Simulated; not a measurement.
# AsTb, PBE: a self-consistent calculation at fixed positions

Program: an electronic-structure code (development build), plane waves with its own PAW datasets. The cell is a known structure type with other elements put in, then strained and with its atoms displaced. It was generated, and needn't be a real material.

## Input

Lengths are in Å, energies in eV and positions fractional. Keys for the starting density, mixing and convergence are left out.

```yaml
crystal:
  lattice:
    - [-0.033446, 3.073093, 3.008216]
    - [2.929698, 0.043505, 2.931266]
    - [2.913947, 2.980392, 0.059256]
  atoms:
    - { symbol: As, position: [0.506736, 0.517272, 0.501359] }
    - { symbol: Tb, position: [0.000345, 0.99725, 0.993322] }
kpoints:
  mp_grid: { grid: [5, 5, 5], shift: [0.5, 0.0, 0.5] }
magnetization:
  spin_polarized: false
scf:
  occupations: { method: fermi_dirac }
  lower_state_search: "off"
hamiltonian:
  pseudopotentials: { kind: paw }
  xc: pbe
basis:
  ecutwfc: 420
```

## Result

- Free energy: -14797.5084 eV per cell, -7398.7542 eV per atom (its zero depends on the PAW datasets)
- Energy extrapolated to zero smearing: -14797.0988 eV per cell
- Valence electrons: 34
- k-points at the start of the run: 63
- Spin: not polarised

Electrons near each atom are the smooth valence density's integral over a sphere (radii in Å: As 1.40, Tb 1.40). The spheres may overlap, only waves up to 11 Å⁻¹ are summed, and the values aren't ionic charges.

| Atom | Electrons |
|---|---|
| As 1 | 14.16 |
| Tb 2 | 16.82 |

Long-wave Fourier components of the smooth valence density, as its integral over the cell times exp(-iG·r), in electrons:

| h k l | d, Å | Re | Im |
|---|---|---|---|
| 1 0 0 | 3.496 | 1.80 | 0.45 |
| 1 1 1 | 3.444 | 1.89 | 2.49 |
| 0 1 0 | 3.378 | 1.80 | 1.41 |
| 0 0 1 | 3.355 | 1.72 | 0.62 |
| 1 0 1 | 3.002 | 21.7 | -0.06 |
| 0 1 1 | 2.938 | 21.3 | -0.50 |
| 1 1 0 | 2.938 | 21.2 | -1.33 |
| 2 1 1 | 2.150 | 15.9 | -1.06 |
| 1 -1 0 | 2.117 | 15.8 | 0.34 |
| 1 0 -1 | 2.083 | 15.5 | -0.61 |
| 1 1 2 | 2.083 | 15.4 | -0.43 |
| 1 2 1 | 2.072 | 15.2 | -1.35 |
| 0 1 -1 | 2.053 | 15.3 | -0.93 |
| 2 0 1 | 1.836 | 0.42 | 0.86 |

This state isn't known to be the ground state.
